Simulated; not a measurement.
# Pt4As8, PBE: a self-consistent calculation at fixed positions

Program: an electronic-structure code (development build), plane waves with its own PAW datasets. The cell is a known structure type with other elements put in, at an estimated volume. It was generated, and needn't be a real material.

## Input

Lengths are in Å, energies in eV and positions fractional. Keys for the starting density, mixing and convergence are left out.

```yaml
crystal:
  lattice:
    - [5.917905, 0.0, 0.0]
    - [0.0, 5.917905, 0.0]
    - [0.0, 0.0, 5.917905]
  atoms:
    - { symbol: Pt, position: [0.0, 0.0, 0.0] }
    - { symbol: Pt, position: [0.5, 0.0, 0.5] }
    - { symbol: Pt, position: [0.5, 0.5, 0.0] }
    - { symbol: Pt, position: [0.0, 0.5, 0.5] }
    - { symbol: As, position: [0.38, 0.38, 0.38] }
    - { symbol: As, position: [0.12, 0.62, 0.88] }
    - { symbol: As, position: [0.88, 0.12, 0.62] }
    - { symbol: As, position: [0.62, 0.88, 0.12] }
    - { symbol: As, position: [0.62, 0.62, 0.62] }
    - { symbol: As, position: [0.88, 0.38, 0.12] }
    - { symbol: As, position: [0.12, 0.88, 0.38] }
    - { symbol: As, position: [0.38, 0.12, 0.88] }
kpoints:
  mp_grid: { grid: [3, 3, 3], shift: [0.0, 0.0, 0.0] }
magnetization:
  spin_polarized: false
scf:
  occupations: { method: fermi_dirac }
  lower_state_search: "off"
hamiltonian:
  pseudopotentials: { kind: paw }
  xc: pbe
basis:
  ecutwfc: 420
```

## Result

- Free energy: -88946.6447 eV per cell, -7412.2204 eV per atom (its zero depends on the PAW datasets)
- Energy extrapolated to zero smearing: -88946.6345 eV per cell
- Valence electrons: 192
- k-points at the start of the run: 4
- Spin: not polarised

Electrons near each atom are the smooth valence density's integral over a sphere (radii in Å: Pt 1.40, As 1.40). The spheres may overlap, only waves up to 11 Å⁻¹ are summed, and the values aren't ionic charges.

| Atom | Electrons |
|---|---|
| Pt 1 | 17.37 |
| Pt 2 | 17.37 |
| Pt 3 | 17.37 |
| Pt 4 | 17.37 |
| As 5 | 14.34 |
| As 6 | 14.34 |
| As 7 | 14.34 |
| As 8 | 14.34 |
| As 9 | 14.34 |
| As 10 | 14.34 |
| As 11 | 14.34 |
| As 12 | 14.34 |

Long-wave Fourier components of the smooth valence density, as its integral over the cell times exp(-iG·r), in electrons:

| h k l | d, Å | Re | Im |
|---|---|---|---|
| 1 1 1 | 3.417 | 14.6 | 0.00 |
| 1 1 -1 | 3.417 | 14.6 | 0.00 |
| 1 -1 1 | 3.417 | 14.6 | 0.00 |
| 1 -1 -1 | 3.417 | 14.6 | 0.00 |
| 0 0 2 | 2.959 | 47.9 | 0.00 |
| 0 2 0 | 2.959 | 47.9 | 0.00 |
| 2 0 0 | 2.959 | 47.9 | 0.00 |
| 0 2 1 | 2.647 | 50.1 | 0.00 |
| 0 2 -1 | 2.647 | -50.1 | 0.00 |
| 1 0 2 | 2.647 | 50.1 | 0.00 |
| 1 0 -2 | 2.647 | -50.1 | 0.00 |
| 2 1 0 | 2.647 | 50.1 | 0.00 |
| 2 -1 0 | 2.647 | -50.1 | 0.00 |
| 1 1 2 | 2.416 | -34.0 | 0.00 |

This state isn't known to be the ground state.
